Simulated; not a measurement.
# Li8S4Cl4, r2SCAN: a self-consistent calculation at fixed positions

Program: an electronic-structure code (development build), plane waves with its own PAW datasets. The cell is a known structure type with other elements put in, then strained and with its atoms displaced. It was generated, and needn't be a real material.

## Input

Lengths are in Å, energies in eV and positions fractional. Keys for the starting density, mixing and convergence are left out.

```yaml
crystal:
  lattice:
    - [6.26045, 0.093407, -0.021795]
    - [0.108752, 7.035154, 0.07575]
    - [-0.023385, 0.069799, 6.799131]
  atoms:
    - { symbol: Li, position: [0.377264, 0.348721, 0.057162] }
    - { symbol: Li, position: [0.217963, 0.121826, 0.585472] }
    - { symbol: Li, position: [0.114966, 0.633603, 0.542501] }
    - { symbol: Li, position: [0.309767, 0.893632, 0.096274] }
    - { symbol: Li, position: [0.875148, 0.146034, 0.946759] }
    - { symbol: Li, position: [0.689552, 0.402964, 0.411203] }
    - { symbol: Li, position: [0.647183, 0.844908, 0.444222] }
    - { symbol: Li, position: [0.786323, 0.602634, 0.871602] }
    - { symbol: S, position: [0.198166, 0.610304, 0.907687] }
    - { symbol: S, position: [0.244228, 0.37009, 0.381154] }
    - { symbol: S, position: [0.72386, 0.878661, 0.114615] }
    - { symbol: S, position: [0.787161, 0.133586, 0.600818] }
    - { symbol: Cl, position: [0.1991, 0.156754, 0.918776] }
    - { symbol: Cl, position: [0.273249, 0.861723, 0.428999] }
    - { symbol: Cl, position: [0.7217, 0.382646, 0.079896] }
    - { symbol: Cl, position: [0.817084, 0.60065, 0.588252] }
kpoints:
  mp_grid: { grid: [3, 3, 3], shift: [0.5, 0.0, 0.5] }
magnetization:
  spin_polarized: false
scf:
  occupations: { method: fermi_dirac }
  lower_state_search: "off"
hamiltonian:
  pseudopotentials: { kind: paw }
  xc: r2scan
basis:
  ecutwfc: 500
```

## Result

- Free energy: -9614.6913 eV per cell, -600.9182 eV per atom (its zero depends on the PAW datasets)
- Energy extrapolated to zero smearing: -9614.4375 eV per cell
- Valence electrons: 76
- k-points at the start of the run: 14
- Spin: not polarised

Electrons near each atom are the smooth valence density's integral over a sphere (radii in Å: Li 1.40, S 1.32, Cl 1.28). The spheres may overlap, only waves up to 11 Å⁻¹ are summed, and the values aren't ionic charges.

| Atom | Electrons |
|---|---|
| Li 1 | 3.56 |
| Li 2 | 3.18 |
| Li 3 | 3.92 |
| Li 4 | 2.88 |
| Li 5 | 3.52 |
| Li 6 | 3.26 |
| Li 7 | 3.10 |
| Li 8 | 3.54 |
| S 9 | 5.08 |
| S 10 | 5.14 |
| S 11 | 5.11 |
| S 12 | 5.10 |
| Cl 13 | 6.37 |
| Cl 14 | 6.34 |
| Cl 15 | 6.35 |
| Cl 16 | 6.47 |

Long-wave Fourier components of the smooth valence density, as its integral over the cell times exp(-iG·r), in electrons:

| h k l | d, Å | Re | Im |
|---|---|---|---|
| 0 1 0 | 7.032 | -2.98 | -1.93 |
| 0 0 1 | 6.798 | -0.32 | -0.36 |
| 1 0 0 | 6.258 | 4.19 | 0.15 |
| 0 1 1 | 4.940 | 0.64 | -7.30 |
| 0 1 -1 | 4.836 | -1.07 | -5.21 |
| 1 1 0 | 4.747 | -2.34 | -5.10 |
| 1 0 -1 | 4.621 | -0.39 | -7.90 |
| 1 -1 0 | 4.606 | -1.04 | -4.34 |
| 1 0 1 | 4.587 | -2.04 | 8.09 |
| 1 1 1 | 3.908 | 2.98 | -1.25 |
| 1 1 -1 | 3.876 | 1.58 | 2.05 |
| 1 -1 -1 | 3.848 | 3.12 | 1.00 |
| 1 -1 1 | 3.779 | 5.56 | 2.38 |
| 0 2 0 | 3.516 | -0.85 | 0.27 |

This state isn't known to be the ground state.
